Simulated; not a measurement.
# Bi4La2AuIr, RPBE with spin-orbit coupling: a self-consistent calculation at fixed positions

Program: an electronic-structure code (development build), plane waves with its own PAW datasets. The cell is a crystal's, with a point defect. It was generated, and needn't be a real material.

## Input

Lengths are in Å, energies in eV and positions fractional. Keys for the starting density, mixing and convergence are left out.

```yaml
crystal:
  lattice:
    - [4.62105, -0.013173, 0.026687]
    - [-0.013173, 4.671676, 0.036842]
    - [0.057357, 0.079183, 9.806848]
  atoms:
    - { symbol: Bi, position: [0.259467, 0.294535, 0.807495] }
    - { symbol: Bi, position: [0.784222, 0.757209, 0.155986] }
    - { symbol: La, position: [0.701075, 0.735171, 0.757767] }
    - { symbol: La, position: [0.264843, 0.286231, 0.233779] }
    - { symbol: Bi, position: [0.762668, 0.259373, 0.508853] }
    - { symbol: Bi, position: [0.295848, 0.723351, 0.491016] }
    - { symbol: Au, position: [0.754595, 0.234395, 0.981768] }
    - { symbol: Ir, position: [0.246365, 0.799568, 0.982565], spin: 1, spin_axis: [0.00585, 0.00807, 0.99995] }
kpoints:
  mp_grid: { grid: [4, 4, 2], shift: [0.0, 0.0, 0.5] }
magnetization:
  noncollinear: true
  spin_orbit: true
scf:
  occupations: { method: fermi_dirac }
hamiltonian:
  pseudopotentials: { kind: paw_fr }
  xc: rpbe
basis:
  ecutwfc: 420
```

## Result

- Free energy: -87529.9752 eV per cell, -10941.2469 eV per atom (its zero depends on the PAW datasets)
- Energy extrapolated to zero smearing: -87529.8876 eV per cell
- Valence electrons: 118
- k-points at the start of the run: 32
- Spin: spinor wavefunctions, with every site's spin moment under 0.01 μB

Electrons near each atom are the smooth valence density's integral over a sphere (radii in Å: Bi 1.40, La 1.40, Au 1.40, Ir 1.40). The spheres may overlap, only waves up to 11 Å⁻¹ are summed, and the values aren't ionic charges.

| Atom | Electrons |
|---|---|
| Bi 1 | 13.03 |
| Bi 2 | 13.02 |
| La 3 | 8.34 |
| La 4 | 8.22 |
| Bi 5 | 12.95 |
| Bi 6 | 12.96 |
| Au 7 | 17.90 |
| Ir 8 | 15.86 |

Long-wave Fourier components of the smooth valence density, as its integral over the cell times exp(-iG·r), in electrons:

| h k l | d, Å | Re | Im |
|---|---|---|---|
| 0 0 1 | 9.805 | 20.3 | 5.34 |
| 0 0 2 | 4.903 | 24.4 | 2.82 |
| 0 1 0 | 4.671 | -1.73 | -1.89 |
| 1 0 0 | 4.621 | -2.59 | 1.76 |
| 0 1 1 | 4.244 | 14.2 | -1.88 |
| 1 0 1 | 4.199 | 8.53 | -0.47 |
| 0 1 -1 | 4.191 | -0.64 | 1.40 |
| 1 0 -1 | 4.161 | -1.10 | 6.53 |
| 0 1 2 | 3.409 | 17.0 | -0.38 |
| 1 0 2 | 3.382 | 14.3 | 3.12 |
| 0 1 -2 | 3.355 | -5.23 | 1.42 |
| 1 0 -2 | 3.343 | -13.4 | 7.79 |
| 1 -1 0 | 3.295 | -13.3 | 4.12 |
| 1 1 0 | 3.276 | 15.2 | 0.26 |

This state isn't known to be the ground state.
